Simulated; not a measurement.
# Lu2Sr2Cu2S6, r2SCAN: a self-consistent calculation at fixed positions

Program: an electronic-structure code (development build), plane waves with its own PAW datasets. The cell is strained, with displaced atoms. It was generated, and needn't be a real material.

## Input

Lengths are in Å, energies in eV and positions fractional. Keys for the starting density, mixing and convergence are left out.

```yaml
crystal:
  lattice:
    - [3.838542, -0.011495, -0.008183]
    - [1.938302, -6.361167, 0.011996]
    - [0.020967, 0.024896, -9.750657]
  atoms:
    - { symbol: Lu, position: [0.998429, 0.992035, 0.001776] }
    - { symbol: Lu, position: [0.012597, 0.983098, 0.502186] }
    - { symbol: Sr, position: [0.745383, 0.501567, 0.730208] }
    - { symbol: Sr, position: [0.268355, 0.511229, 0.292775] }
    - { symbol: Cu, position: [0.472384, 0.059896, 0.72616] }
    - { symbol: Cu, position: [0.560393, 0.927183, 0.263761] }
    - { symbol: S, position: [0.43368, 0.263328, 0.93007] }
    - { symbol: S, position: [0.604168, 0.746728, 0.40258] }
    - { symbol: S, position: [0.637508, 0.729677, 0.053751] }
    - { symbol: S, position: [0.415381, 0.267628, 0.584235] }
    - { symbol: S, position: [0.052271, 0.858926, 0.75673] }
    - { symbol: S, position: [0.919671, 0.180196, 0.252255] }
kpoints:
  mp_grid: { grid: [5, 3, 2], shift: [0.0, 0.5, 0.5] }
magnetization:
  spin_polarized: false
scf:
  occupations: { method: fermi_dirac }
  lower_state_search: "off"
hamiltonian:
  pseudopotentials: { kind: paw }
  xc: r2scan
basis:
  ecutwfc: 500
```

## Result

- Free energy: -55313.7754 eV per cell, -4609.4813 eV per atom (its zero depends on the PAW datasets)
- Energy extrapolated to zero smearing: -55313.7749 eV per cell
- Valence electrons: 144
- k-points at the start of the run: 15
- Spin: not polarised

Electrons near each atom are the smooth valence density's integral over a sphere (radii in Å: Lu 1.40, Sr 1.40, Cu 1.40, S 1.32). The spheres may overlap, only waves up to 11 Å⁻¹ are summed, and the values aren't ionic charges.

| Atom | Electrons |
|---|---|
| Lu 1 | 23.02 |
| Lu 2 | 22.98 |
| Sr 3 | 8.07 |
| Sr 4 | 8.15 |
| Cu 5 | 19.36 |
| Cu 6 | 19.43 |
| S 7 | 5.48 |
| S 8 | 6.38 |
| S 9 | 5.46 |
| S 10 | 5.89 |
| S 11 | 5.63 |
| S 12 | 5.50 |

Long-wave Fourier components of the smooth valence density, as the integral over the cell of the density times exp(-iG·r), in electrons:

| h k l | d, Å | Re | Im |
|---|---|---|---|
| 0 0 1 | 9.751 | -6.67 | 0.31 |
| 0 1 0 | 6.355 | 64.8 | 4.72 |
| 0 1 -1 | 5.337 | -16.1 | -1.60 |
| 0 1 1 | 5.312 | 13.9 | 0.60 |
| 0 0 2 | 4.875 | -2.34 | 0.23 |
| 0 1 -2 | 3.878 | 21.4 | 5.62 |
| 0 1 2 | 3.859 | 11.8 | -2.15 |
| 1 1 0 | 3.681 | 6.84 | 4.46 |
| 1 0 0 | 3.668 | 1.94 | 4.08 |
| 1 1 1 | 3.446 | 0.21 | 0.18 |
| 1 1 -1 | 3.441 | 5.90 | -0.68 |
| 1 0 1 | 3.440 | 7.71 | 2.64 |
| 1 0 -1 | 3.427 | -0.28 | 3.73 |
| 0 0 3 | 3.250 | 19.2 | 0.39 |

This state isn't known to be the ground state.
